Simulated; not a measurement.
# RbF4, r2SCAN: a self-consistent calculation at fixed positions

Program: an electronic-structure code (development build), plane waves with its own PAW datasets. The system is an isolated atom, molecule or cluster in a periodic box.

## Input

Lengths are in Å, energies in eV and positions fractional. Keys for the starting density, mixing and convergence are left out.

```yaml
crystal:
  lattice:
    - [14.842409, 0.0, 0.0]
    - [0.0, 14.842409, 0.0]
    - [0.0, 0.0, 14.842409]
  atoms:
    - { symbol: Rb, position: [0.5, 0.5, 0.5] }
    - { symbol: F, position: [0.599594212, 0.599594212, 0.599594212] }
    - { symbol: F, position: [0.599594212, 0.400405788, 0.400405788] }
    - { symbol: F, position: [0.400405788, 0.599594212, 0.400405788] }
    - { symbol: F, position: [0.400405788, 0.400405788, 0.599594212] }
kpoints:
  mp_grid: { grid: [1, 1, 1], shift: [0.0, 0.0, 0.0] }
magnetization:
  spin_polarized: false
scf:
  occupations: { method: fermi_dirac }
  lower_state_search: "off"
hamiltonian:
  pseudopotentials: { kind: paw }
  xc: r2scan
basis:
  ecutwfc: 500
```

## Result

- Free energy: -6506.1179 eV per cell, -1301.2236 eV per atom (its zero depends on the PAW datasets)
- Energy extrapolated to zero smearing: -6505.7032 eV per cell
- Valence electrons: 37
- k-points at the start of the run: 1
- Spin: not polarised

Electrons near each atom are the smooth valence density's integral over a sphere (radii in Å: Rb 1.40, F 0.96). The spheres may overlap, only waves up to 11 Å⁻¹ are summed, and the values aren't ionic charges.

| Atom | Electrons |
|---|---|
| Rb 1 | 7.47 |
| F 2 | 6.40 |
| F 3 | 6.40 |
| F 4 | 6.40 |
| F 5 | 6.40 |

Long-wave Fourier components of the smooth valence density, as its integral over the cell times exp(-iG·r), in electrons:

| h k l | d, Å | Re | Im |
|---|---|---|---|
| 0 0 1 | 14.842 | -31.0 | 0.00 |
| 0 1 0 | 14.842 | -31.0 | 0.00 |
| 1 0 0 | 14.842 | -31.0 | 0.00 |
| 0 1 1 | 10.495 | 26.2 | 0.00 |
| 0 1 -1 | 10.495 | 26.2 | 0.00 |
| 1 0 1 | 10.495 | 26.2 | 0.00 |
| 1 0 -1 | 10.495 | 26.2 | 0.00 |
| 1 1 0 | 10.495 | 26.2 | 0.00 |
| 1 -1 0 | 10.495 | 26.2 | 0.00 |
| 1 1 1 | 8.569 | -22.3 | -5.56 |
| 1 1 -1 | 8.569 | -22.3 | 5.56 |
| 1 -1 1 | 8.569 | -22.3 | 5.56 |
| 1 -1 -1 | 8.569 | -22.3 | -5.56 |
| 0 0 2 | 7.421 | 15.9 | 0.00 |

This state isn't known to be the ground state.
